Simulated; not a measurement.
# Os2Ga4, PBE0: a self-consistent calculation at fixed positions

Program: an electronic-structure code (development build), plane waves with its own PAW datasets. The cell is a crystal's, with a point defect. It was generated, and needn't be a real material.

## Input

Lengths are in Å, energies in eV and positions fractional. Keys for the starting density, mixing and convergence are left out.

```yaml
crystal:
  lattice:
    - [-0.080701, 4.684375, 0.060188]
    - [0.088788, -2.286654, 4.127351]
    - [3.924361, 2.272025, 0.075734]
  atoms:
    - { symbol: Os, position: [0.982473, 0.985321, 0.005023] }
    - { symbol: Ga, position: [0.250797, 0.492354, 0.49586] }
    - { symbol: Ga, position: [0.663733, 0.995825, 0.669208] }
    - { symbol: Ga, position: [0.313867, 0.989325, 0.367686] }
    - { symbol: Os, position: [0.60932, 0.499263, 0.836207] }
    - { symbol: Ga, position: [0.925338, 0.490702, 0.157394] }
kpoints:
  mp_grid: { grid: [3, 3, 3], shift: [0, 0, 0] }
magnetization:
  spin_polarized: false
scf:
  occupations: { method: fermi_dirac, width: 0.0119 }
hamiltonian:
  pseudopotentials: { kind: paw }
  xc: pbe0
basis:
  ecutwfc: 420
```

## Result

The hybrid ran on the mesh above. Its free energy and density were then corrected to a 5×4×5 mesh, by adding the change that a PBE run showed between the two meshes.

- Free energy: -37896.9169 eV per cell, -6316.1528 eV per atom (its zero depends on the PAW datasets)
- Valence electrons: 84
- k-points at the start of the run: 14
- Spin: not polarised

Electrons near each atom are the smooth valence density's integral over a sphere (radii in Å: Os 1.40, Ga 1.40). The spheres may overlap, only waves up to 11 Å⁻¹ are summed, and the values aren't ionic charges.

| Atom | Electrons |
|---|---|
| Os 1 | 15.46 |
| Ga 2 | 12.63 |
| Ga 3 | 12.82 |
| Ga 4 | 12.62 |
| Os 5 | 15.46 |
| Ga 6 | 12.83 |

Long-wave Fourier components of the smooth valence density, as its integral over the cell times exp(-iG·r), in electrons:

| h k l | d, Å | Re | Im |
|---|---|---|---|
| 0 1 0 | 4.155 | -0.04 | 0.89 |
| 0 0 1 | 3.962 | 0.75 | 1.98 |
| 1 0 0 | 3.689 | 2.25 | 2.07 |
| 1 -1 0 | 3.657 | 1.12 | -0.97 |
| 1 0 1 | 3.631 | -0.07 | 2.59 |
| 1 -1 1 | 3.534 | 3.43 | -0.32 |
| 0 1 1 | 2.902 | -2.23 | 1.44 |
| 0 1 -1 | 2.834 | -1.98 | -0.74 |
| 2 -1 1 | 2.341 | 0.43 | 3.71 |
| 1 1 1 | 2.310 | -1.19 | -0.96 |
| 1 1 0 | 2.306 | -2.28 | 0.23 |
| 1 -2 0 | 2.283 | 0.35 | -1.25 |
| 1 -1 -1 | 2.253 | 18.3 | -18.8 |
| 1 0 -1 | 2.244 | 22.9 | 24.9 |

This state isn't known to be the ground state.
